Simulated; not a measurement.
# Se4Cr2Cu2, PBE +U: a self-consistent calculation at fixed positions

Program: an electronic-structure code (development build), plane waves with its own PAW datasets. The cell matches entry 1537382 of the Crystallography Open Database, at 1.039 times its volume per atom.

## Input

Lengths are in Å, energies in eV and positions fractional. Keys for the starting density, mixing and convergence are left out.

```yaml
crystal:
  lattice:
    - [3.716333, 0.0, 0.0]
    - [-3.716334, 6.436884, 0.0]
    - [-1.858167, 1.072814, 6.550096]
  atoms:
    - { symbol: Se, position: [0.0, 0.0, 0.0] }
    - { symbol: Se, position: [0.0, 0.5, 0.0] }
    - { symbol: Se, position: [0.13, 0.435, 0.39] }
    - { symbol: Se, position: [0.13, 0.935, 0.39] }
    - { symbol: Cr, position: [0.74, 0.13, 0.22], spin: 3.0 }
    - { symbol: Cr, position: [0.74, 0.63, 0.22], spin: 3.0 }
    - { symbol: Cu, position: [0.26, 0.37, 0.78], spin: 1.0 }
    - { symbol: Cu, position: [0.26, 0.87, 0.78], spin: 1.0 }
kpoints:
  mp_grid: { grid: [6, 3, 3], shift: [0.0, 0.5, 0.5] }
magnetization:
  spin_polarized: true
scf:
  occupations: { method: cold, width: 0.0429 }
hamiltonian:
  pseudopotentials: { kind: paw }
  xc: pbe
  hubbard:
    projectors: all-electron-ortho-atomic
    sites:
      - { species: Cr, l: d, u_eff: 5.6 }
      - { species: Cu, l: d, u_eff: 2.47 }
      - { species: Se, l: p, u_eff: 0.0 }
    v: [{ species: [Cr, Se], l: [d, p], v: 1.26, r_cut: 2.901 }]
basis:
  ecutwfc: 420
```

## Result

- Free energy: -41876.8486 eV per cell, -5234.6061 eV per atom (its zero depends on the PAW datasets)
- Energy extrapolated to zero smearing: -41876.8488 eV per cell
- Valence electrons: 130
- k-points at the start of the run: 28
- Spin: collinear
- Total spin moment of the cell: about 6.4 μB

Electrons near each atom are the smooth valence density's integral over a sphere (radii in Å: Se 1.40, Cr 1.40, Cu 1.40). The spheres may overlap, only waves up to 11 Å⁻¹ are summed, and the values aren't ionic charges. The spin moments are the program's own, from other spheres that don't overlap.

| Atom | Electrons | Spin moment, μB |
|---|---|---|
| Se 1 | 15.25 | -0.18 |
| Se 2 | 15.25 | -0.18 |
| Se 3 | 15.23 | -0.24 |
| Se 4 | 15.23 | -0.24 |
| Cr 5 | 13.47 | 3.34 |
| Cr 6 | 13.47 | 3.34 |
| Cu 7 | 18.31 | -0.05 |
| Cu 8 | 18.31 | -0.05 |

Long-wave Fourier components of the smooth valence density, as its integral over the cell times exp(-iG·r), in electrons:

| h k l | d, Å | Re | Im |
|---|---|---|---|
| 0 0 1 | 6.550 | 18.0 | -8.37 |
| 0 0 2 | 3.275 | -19.3 | 26.4 |
| 0 2 0 | 3.176 | 34.9 | 26.8 |
| 1 -2 -1 | 3.176 | 34.9 | 26.8 |
| 1 0 0 | 3.176 | 34.9 | -26.8 |
| 0 2 1 | 3.058 | -27.5 | -20.7 |
| 1 -2 0 | 3.058 | -27.5 | -20.7 |
| 1 0 -1 | 3.058 | -27.5 | 20.7 |
| 0 2 -1 | 2.692 | 43.9 | 0.09 |
| 1 -2 -2 | 2.692 | 43.9 | 0.08 |
| 1 0 1 | 2.692 | 43.9 | -0.09 |
| 0 2 2 | 2.490 | -5.48 | 5.74 |
| 1 -2 1 | 2.490 | -5.46 | 5.75 |
| 1 0 -2 | 2.490 | -5.46 | -5.75 |

This state isn't known to be the ground state.
